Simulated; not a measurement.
# EuP2Mn2, r2SCAN: a self-consistent calculation at fixed positions

Program: an electronic-structure code (development build), plane waves with its own PAW datasets. The cell is strained, with displaced atoms. It was generated, and needn't be a real material.

## Input

Lengths are in Å, energies in eV and positions fractional. Keys for the starting density, mixing and convergence are left out.

```yaml
crystal:
  lattice:
    - [2.173325, 3.656194, 0.033916]
    - [-2.131412, 3.631996, -0.07805]
    - [0.190096, -0.043261, 7.156118]
  atoms:
    - { symbol: Eu, position: [0.988361, 0.012072, 0.013894] }
    - { symbol: P, position: [0.333417, 0.327193, 0.261523] }
    - { symbol: P, position: [0.675086, 0.69299, 0.742604] }
    - { symbol: Mn, position: [0.332145, 0.329836, 0.61927] }
    - { symbol: Mn, position: [0.685802, 0.636405, 0.375027] }
kpoints:
  mp_grid: { grid: [5, 5, 3], shift: [0.0, 0.0, 0.0] }
magnetization:
  spin_polarized: false
scf:
  occupations: { method: gaussian, width: 0.063 }
  lower_state_search: standard
hamiltonian:
  pseudopotentials: { kind: paw }
  xc: r2scan
basis:
  ecutwfc: 500
```

## Result

- Free energy: -18098.3277 eV per cell, -3619.6655 eV per atom (its zero depends on the PAW datasets)
- Energy extrapolated to zero smearing: -18098.3164 eV per cell
- Valence electrons: 57
- k-points at the start of the run: 38
- Spin: not polarised

Electrons near each atom are the smooth valence density's integral over a sphere (radii in Å: Eu 1.40, P 1.39, Mn 1.40). The spheres may overlap, only waves up to 11 Å⁻¹ are summed, and the values aren't ionic charges.

| Atom | Electrons |
|---|---|
| Eu 1 | 14.62 |
| P 2 | 4.50 |
| P 3 | 4.42 |
| Mn 4 | 14.11 |
| Mn 5 | 14.14 |

Long-wave Fourier components of the smooth valence density, as its integral over the cell times exp(-iG·r), in electrons:

| h k l | d, Å | Re | Im |
|---|---|---|---|
| 0 0 1 | 7.148 | -5.64 | -1.66 |
| 1 0 0 | 3.723 | -1.51 | 1.49 |
| 0 1 0 | 3.684 | -4.05 | -2.12 |
| 1 1 0 | 3.644 | -3.01 | -0.30 |
| 0 0 2 | 3.574 | 6.68 | -1.78 |
| 1 0 1 | 3.356 | 27.5 | -0.79 |
| 0 1 -1 | 3.346 | 11.1 | -0.42 |
| 1 1 -1 | 3.263 | 27.9 | 1.77 |
| 1 0 -1 | 3.250 | 7.23 | 2.09 |
| 1 1 1 | 3.230 | 7.80 | -1.66 |
| 0 1 1 | 3.208 | 27.4 | 1.26 |
| 0 1 -2 | 2.634 | 24.4 | 1.91 |
| 1 0 2 | 2.630 | -7.41 | -0.59 |
| 1 1 -2 | 2.568 | -6.86 | 1.09 |

This state isn't known to be the ground state.
